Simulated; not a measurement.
# S8CuFeO4, r2SCAN: a self-consistent calculation at fixed positions

Program: an electronic-structure code (development build), plane waves with its own PAW datasets. The cell is a known structure type with other elements put in, then strained and with its atoms displaced. It was generated, and needn't be a real material.

## Input

Lengths are in Å, energies in eV and positions fractional. Keys for the starting density, mixing and convergence are left out.

```yaml
crystal:
  lattice:
    - [-0.067581, 4.86919, 4.807622]
    - [4.844018, -0.144427, 4.884468]
    - [4.777399, 4.879416, -0.077807]
  atoms:
    - { symbol: S, position: [0.611088, 0.61896, 0.620867] }
    - { symbol: S, position: [0.15256, 0.609438, 0.619282] }
    - { symbol: S, position: [0.61387, 0.609316, 0.168179] }
    - { symbol: S, position: [0.61424, 0.15815, 0.610053] }
    - { symbol: S, position: [0.134818, 0.126148, 0.129684] }
    - { symbol: S, position: [0.603576, 0.137114, 0.129108] }
    - { symbol: S, position: [0.12941, 0.128621, 0.609007] }
    - { symbol: S, position: [0.135228, 0.601119, 0.135796] }
    - { symbol: Cu, position: [0.754205, 0.74728, 0.745026] }
    - { symbol: Fe, position: [0.001372, 0.994465, 0.000125] }
    - { symbol: O, position: [0.370244, 0.37884, 0.379105] }
    - { symbol: O, position: [0.87668, 0.376762, 0.367708] }
    - { symbol: O, position: [0.37319, 0.371893, 0.882377] }
    - { symbol: O, position: [0.375825, 0.872998, 0.374051] }
kpoints:
  mp_grid: { grid: [3, 3, 3], shift: [0.0, 0.0, 0.0] }
magnetization:
  spin_polarized: false
scf:
  occupations: { method: fermi_dirac }
  lower_state_search: "off"
hamiltonian:
  pseudopotentials: { kind: paw }
  xc: r2scan
basis:
  ecutwfc: 500
```

## Result

- Free energy: -20612.7367 eV per cell, -1472.3383 eV per atom (its zero depends on the PAW datasets)
- Energy extrapolated to zero smearing: -20612.5317 eV per cell
- Valence electrons: 107
- k-points at the start of the run: 14
- Spin: not polarised

Electrons near each atom are the smooth valence density's integral over a sphere (radii in Å: S 1.32, Cu 1.40, Fe 1.40, O 0.95). The spheres may overlap, only waves up to 11 Å⁻¹ are summed, and the values aren't ionic charges.

| Atom | Electrons |
|---|---|
| S 1 | 4.98 |
| S 2 | 4.96 |
| S 3 | 4.91 |
| S 4 | 4.91 |
| S 5 | 5.01 |
| S 6 | 4.98 |
| S 7 | 5.00 |
| S 8 | 4.98 |
| Cu 9 | 18.69 |
| Fe 10 | 15.92 |
| O 11 | 5.29 |
| O 12 | 5.28 |
| O 13 | 5.28 |
| O 14 | 5.28 |

Long-wave Fourier components of the smooth valence density, as its integral over the cell times exp(-iG·r), in electrons:

| h k l | d, Å | Re | Im |
|---|---|---|---|
| 0 1 0 | 5.758 | 3.94 | 8.00 |
| 0 0 1 | 5.654 | 4.10 | 7.40 |
| 1 0 0 | 5.640 | 5.02 | 7.13 |
| 1 1 1 | 5.537 | 5.09 | -7.68 |
| 1 0 1 | 4.943 | -2.19 | -0.26 |
| 1 1 0 | 4.883 | -2.28 | 0.52 |
| 0 1 1 | 4.843 | -2.23 | -0.47 |
| 0 1 -1 | 3.530 | 28.2 | -0.72 |
| 1 -1 0 | 3.508 | 28.0 | -1.04 |
| 1 0 -1 | 3.440 | 27.8 | -1.25 |
| 1 2 1 | 3.437 | 27.7 | 1.61 |
| 2 1 1 | 3.421 | 27.7 | -0.17 |
| 1 1 2 | 3.413 | 27.7 | 2.51 |
| 1 -1 1 | 3.021 | 17.1 | 19.6 |

This state isn't known to be the ground state.
